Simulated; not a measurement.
# Se5NbAgCs2, r2SCAN: a self-consistent calculation at fixed positions

Program: an electronic-structure code (development build), plane waves with its own PAW datasets. The system is an isolated atom, molecule or cluster in a periodic box.

## Input

Lengths are in Å, energies in eV and positions fractional. Keys for the starting density, mixing and convergence are left out.

```yaml
crystal:
  lattice:
    - [16.153278, 0.0, 0.0]
    - [0.0, 13.245059, 0.0]
    - [0.0, 0.0, 12.490298]
  atoms:
    - { symbol: Se, position: [0.467660678, 0.426661005, 0.378294576] }
    - { symbol: Nb, position: [0.479513256, 0.472829777, 0.55814896] }
    - { symbol: Se, position: [0.361869392, 0.576833834, 0.588880586] }
    - { symbol: Se, position: [0.482023474, 0.319145331, 0.661569421] }
    - { symbol: Se, position: [0.600282034, 0.557738319, 0.59875797] }
    - { symbol: Ag, position: [0.616432421, 0.516791001, 0.395428915] }
    - { symbol: Cs, position: [0.261686738, 0.396905062, 0.402501349] }
    - { symbol: Cs, position: [0.400169867, 0.680854669, 0.338430579] }
    - { symbol: Se, position: [0.738313262, 0.411666819, 0.345440729] }
kpoints:
  mp_grid: { grid: [1, 1, 1], shift: [0.0, 0.0, 0.0] }
magnetization:
  spin_polarized: false
scf:
  occupations: { method: fermi_dirac }
  lower_state_search: "off"
hamiltonian:
  pseudopotentials: { kind: paw }
  xc: r2scan
basis:
  ecutwfc: 500
```

## Result

- Free energy: -50932.9833 eV per cell, -5659.2204 eV per atom (its zero depends on the PAW datasets)
- Energy extrapolated to zero smearing: -50932.7964 eV per cell
- Valence electrons: 130
- k-points at the start of the run: 1
- Spin: not polarised

Electrons near each atom are the smooth valence density's integral over a sphere (radii in Å: Se 1.40, Nb 1.40, Ag 1.40, Cs 1.40). The spheres may overlap, only waves up to 11 Å⁻¹ are summed, and the values aren't ionic charges.

| Atom | Electrons |
|---|---|
| Se 1 | 15.19 |
| Nb 2 | 11.61 |
| Se 3 | 15.10 |
| Se 4 | 14.96 |
| Se 5 | 15.12 |
| Ag 6 | 18.03 |
| Cs 7 | 6.68 |
| Cs 8 | 6.68 |
| Se 9 | 14.74 |

Long-wave Fourier components of the smooth valence density, as its integral over the cell times exp(-iG·r), in electrons:

| h k l | d, Å | Re | Im |
|---|---|---|---|
| 1 0 0 | 16.153 | -89.5 | 6.04 |
| 0 1 0 | 13.245 | -104 | -14.5 |
| 0 0 1 | 12.490 | -91.7 | -11.0 |
| 1 1 0 | 10.242 | 75.7 | -2.41 |
| 1 -1 0 | 10.242 | 64.8 | -17.8 |
| 1 0 1 | 9.881 | 77.1 | -7.10 |
| 1 0 -1 | 9.881 | 51.0 | 2.33 |
| 0 1 1 | 9.087 | 74.2 | 19.0 |
| 0 1 -1 | 9.087 | 77.4 | -5.39 |
| 2 0 0 | 8.077 | 24.1 | 1.38 |
| 1 1 1 | 7.920 | -75.1 | -3.71 |
| 1 1 -1 | 7.920 | -34.5 | 7.82 |
| 1 -1 1 | 7.920 | -56.2 | 14.5 |
| 1 -1 -1 | 7.920 | -45.3 | 1.95 |

This state isn't known to be the ground state.
